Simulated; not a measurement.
# Sn2CeNi, a composed functional: a self-consistent calculation at fixed positions

Program: an electronic-structure code (development build), plane waves with its own PAW datasets. The cell is a crystal's, with a point defect. It was generated, and needn't be a real material.

## Input

Lengths are in Å, energies in eV and positions fractional. Keys for the starting density, mixing and convergence are left out.

```yaml
crystal:
  lattice:
    - [-0.054031, 4.222745, 0.077363]
    - [4.537906, -0.054031, 0.087565]
    - [2.141798, 1.995885, -4.929892]
  atoms:
    - { symbol: Sn, position: [0.446363, 0.397765, 0.250387] }
    - { symbol: Sn, position: [0.655712, 0.581696, 0.775792] }
    - { symbol: Ce, position: [0.988204, 0.036818, 0.970614] }
    - { symbol: Ni, position: [0.223294, 0.769762, 0.46295] }
kpoints:
  mp_grid: { grid: [5, 4, 4], shift: [0.5, 0.5, 0.5] }
magnetization:
  spin_polarized: false
scf:
  occupations: { method: fermi_dirac }
  lower_state_search: standard
hamiltonian:
  pseudopotentials: { kind: paw }
  xc: { exchange: r2scan, correlation: pbesol }
basis:
  ecutwfc: 500
```

## Result

- Free energy: -24545.0568 eV per cell, -6136.2642 eV per atom (its zero depends on the PAW datasets)
- Energy extrapolated to zero smearing: -24544.9668 eV per cell
- Valence electrons: 58
- k-points at the start of the run: 40
- Spin: not polarised

Electrons near each atom are the smooth valence density's integral over a sphere (radii in Å: Sn 1.40, Ce 1.40, Ni 1.38). The spheres may overlap, only waves up to 11 Å⁻¹ are summed, and the values aren't ionic charges.

| Atom | Electrons |
|---|---|
| Sn 1 | 12.58 |
| Sn 2 | 12.65 |
| Ce 3 | 9.30 |
| Ni 4 | 17.69 |

Long-wave Fourier components of the smooth valence density, as the integral over the cell of the density times exp(-iG·r), in electrons:

| h k l | d, Å | Re | Im |
|---|---|---|---|
| 0 0 1 | 5.007 | -5.98 | -2.36 |
| 0 1 0 | 4.194 | -8.56 | 12.6 |
| 0 1 1 | 4.070 | -3.97 | -15.4 |
| 1 0 0 | 3.941 | -5.90 | -9.46 |
| 1 0 1 | 3.838 | -12.0 | 20.8 |
| 1 -1 0 | 3.129 | 6.79 | -8.90 |
| 1 1 1 | 3.050 | 6.43 | -8.97 |
| 0 1 -1 | 2.741 | 5.94 | -12.6 |
| 1 1 0 | 2.669 | 21.1 | -1.19 |
| 1 0 -1 | 2.666 | 12.1 | 10.5 |
| 1 -1 1 | 2.654 | 16.3 | 6.99 |
| 1 -1 -1 | 2.653 | 16.3 | 1.14 |
| 0 1 2 | 2.638 | 9.85 | 11.3 |
| 1 0 2 | 2.572 | 19.0 | -13.1 |

This state isn't known to be the ground state. Spin polarisation was switched off, and a magnetic state may lie much lower.
